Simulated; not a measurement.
# CsF5Bi, a composed functional: a self-consistent calculation at fixed positions

Program: an electronic-structure code (development build), plane waves with its own PAW datasets. The cell is a crystal's, with a point defect. It was generated, and needn't be a real material.

## Input

Lengths are in Å, energies in eV and positions fractional. Keys for the starting density, mixing and convergence are left out.

```yaml
crystal:
  lattice:
    - [3.926972, 2.313598, 2.736038]
    - [-4.010918, 2.309006, 2.860533]
    - [-0.045949, -4.406305, 2.618746]
  atoms:
    - { symbol: Cs, position: [0.504762, 0.492396, 0.498246] }
    - { symbol: F, position: [0.704376, 0.778733, 0.097377] }
    - { symbol: F, position: [0.116321, 0.723054, 0.794653] }
    - { symbol: F, position: [0.7866, 0.095283, 0.720648] }
    - { symbol: F, position: [0.293215, 0.203082, 0.902017] }
    - { symbol: F, position: [0.212914, 0.89806, 0.274843] }
    - { symbol: Bi, position: [0.991019, 0.985126, 0.985332] }
kpoints:
  mp_grid: { grid: [4, 4, 4], shift: [0.5, 0.5, 0.5] }
magnetization:
  spin_polarized: false
scf:
  occupations: { method: fermi_dirac, width: 0.01 }
  lower_state_search: "off"
hamiltonian:
  pseudopotentials: { kind: paw }
  xc: { exchange: { rpw86: 0.28, rpbe: 0.72 }, correlation: lda }
basis:
  ecutwfc: 420
```

## Result

- Free energy: -22391.1033 eV per cell, -3198.7290 eV per atom (its zero depends on the PAW datasets)
- Energy extrapolated to zero smearing: -22391.1010 eV per cell
- Valence electrons: 59
- k-points at the start of the run: 32
- Spin: not polarised

Electrons near each atom are the smooth valence density's integral over a sphere (radii in Å: Cs 1.40, F 0.96, Bi 1.40). The spheres may overlap, only waves up to 11 Å⁻¹ are summed, and the values aren't ionic charges.

| Atom | Electrons |
|---|---|
| Cs 1 | 6.70 |
| F 2 | 6.75 |
| F 3 | 6.81 |
| F 4 | 6.84 |
| F 5 | 6.74 |
| F 6 | 6.78 |
| Bi 7 | 13.87 |

Long-wave Fourier components of the smooth valence density, as its integral over the cell times exp(-iG·r), in electrons:

| h k l | d, Å | Re | Im |
|---|---|---|---|
| 0 1 0 | 5.391 | 18.1 | 7.68 |
| 1 0 0 | 5.252 | 9.59 | -3.66 |
| 0 0 1 | 5.064 | 15.6 | 7.20 |
| 1 -1 0 | 3.967 | 15.7 | -4.99 |
| 1 0 -1 | 3.901 | 13.2 | -6.24 |
| 0 1 -1 | 3.893 | 6.43 | 2.57 |
| 1 1 0 | 3.585 | 13.3 | 5.89 |
| 0 1 1 | 3.518 | 21.0 | 3.10 |
| 1 0 1 | 3.434 | 9.68 | 4.17 |
| 1 1 -1 | 3.165 | 7.17 | -1.59 |
| 1 -1 -1 | 3.156 | 16.1 | 2.12 |
| 1 -1 1 | 3.091 | 8.59 | -4.97 |
| 1 1 1 | 2.735 | -15.9 | 4.57 |
| 0 2 0 | 2.696 | -1.45 | -1.21 |

This state isn't known to be the ground state.
